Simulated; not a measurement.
# Cl6HfTe4, a composed functional: a self-consistent calculation at fixed positions

Program: an electronic-structure code (development build), plane waves with its own PAW datasets. The cell is strained, with displaced atoms. It was generated, and needn't be a real material.

## Input

Lengths are in Å, energies in eV and positions fractional. Keys for the starting density, mixing and convergence are left out.

```yaml
crystal:
  lattice:
    - [6.951064, -0.009455, 0.016762]
    - [0.63311, 7.019112, 0.034626]
    - [2.010688, 2.108307, 7.499141]
  atoms:
    - { symbol: Cl, position: [0.121722, 0.647918, 0.11086] }
    - { symbol: Cl, position: [0.878106, 0.359453, 0.908668] }
    - { symbol: Hf, position: [0.008822, 0.00753, 0.995548] }
    - { symbol: Cl, position: [0.231879, 0.025142, 0.679002] }
    - { symbol: Cl, position: [0.777794, 0.976568, 0.320013] }
    - { symbol: Cl, position: [0.246652, 0.112351, 0.10841] }
    - { symbol: Cl, position: [0.756294, 0.882069, 0.898008] }
    - { symbol: Te, position: [0.504419, 0.414102, 0.28866] }
    - { symbol: Te, position: [0.518813, 0.565155, 0.706273] }
    - { symbol: Te, position: [0.291322, 0.693597, 0.455715] }
    - { symbol: Te, position: [0.710112, 0.314805, 0.540971] }
kpoints:
  mp_grid: { grid: [3, 3, 3], shift: [0.5, 0.0, 0.0] }
magnetization:
  spin_polarized: false
scf:
  occupations: { method: fermi_dirac }
  lower_state_search: "off"
hamiltonian:
  pseudopotentials: { kind: paw }
  xc: { exchange: { pbe: 0.22, b88: 0.78 }, correlation: lyp }
basis:
  ecutwfc: 420
```

## Result

- Free energy: -50220.5180 eV per cell, -4565.5016 eV per atom (its zero depends on the PAW datasets)
- Energy extrapolated to zero smearing: -50220.5154 eV per cell
- Valence electrons: 132
- k-points at the start of the run: 14
- Spin: not polarised

Electrons near each atom are the smooth valence density's integral over a sphere (radii in Å: Cl 1.28, Hf 1.40, Te 1.40). The spheres may overlap, only waves up to 11 Å⁻¹ are summed, and the values aren't ionic charges.

| Atom | Electrons |
|---|---|
| Cl 1 | 6.20 |
| Cl 2 | 6.21 |
| Hf 3 | 23.83 |
| Cl 4 | 6.19 |
| Cl 5 | 6.19 |
| Cl 6 | 6.27 |
| Cl 7 | 6.24 |
| Te 8 | 13.97 |
| Te 9 | 14.03 |
| Te 10 | 13.93 |
| Te 11 | 14.05 |

Long-wave Fourier components of the smooth valence density, as its integral over the cell times exp(-iG·r), in electrons:

| h k l | d, Å | Re | Im |
|---|---|---|---|
| 0 0 1 | 7.484 | 3.55 | -0.59 |
| 0 1 0 | 6.748 | 1.97 | -2.13 |
| 1 0 0 | 6.726 | -0.55 | 0.74 |
| 0 1 1 | 5.883 | 31.8 | -1.12 |
| 1 0 1 | 5.723 | 32.8 | -1.12 |
| 1 1 1 | 4.950 | 11.2 | -1.90 |
| 1 1 0 | 4.805 | 61.7 | -3.17 |
| 1 -1 0 | 4.723 | 23.7 | -4.19 |
| 1 0 -1 | 4.500 | 47.2 | -1.52 |
| 0 1 -1 | 4.440 | 34.3 | -0.79 |
| 1 -1 -1 | 4.043 | 31.0 | -1.55 |
| 1 -1 1 | 3.948 | 26.1 | 2.95 |
| 0 0 2 | 3.742 | 18.5 | 0.42 |
| 0 1 2 | 3.739 | 18.0 | 1.72 |

This state isn't known to be the ground state.
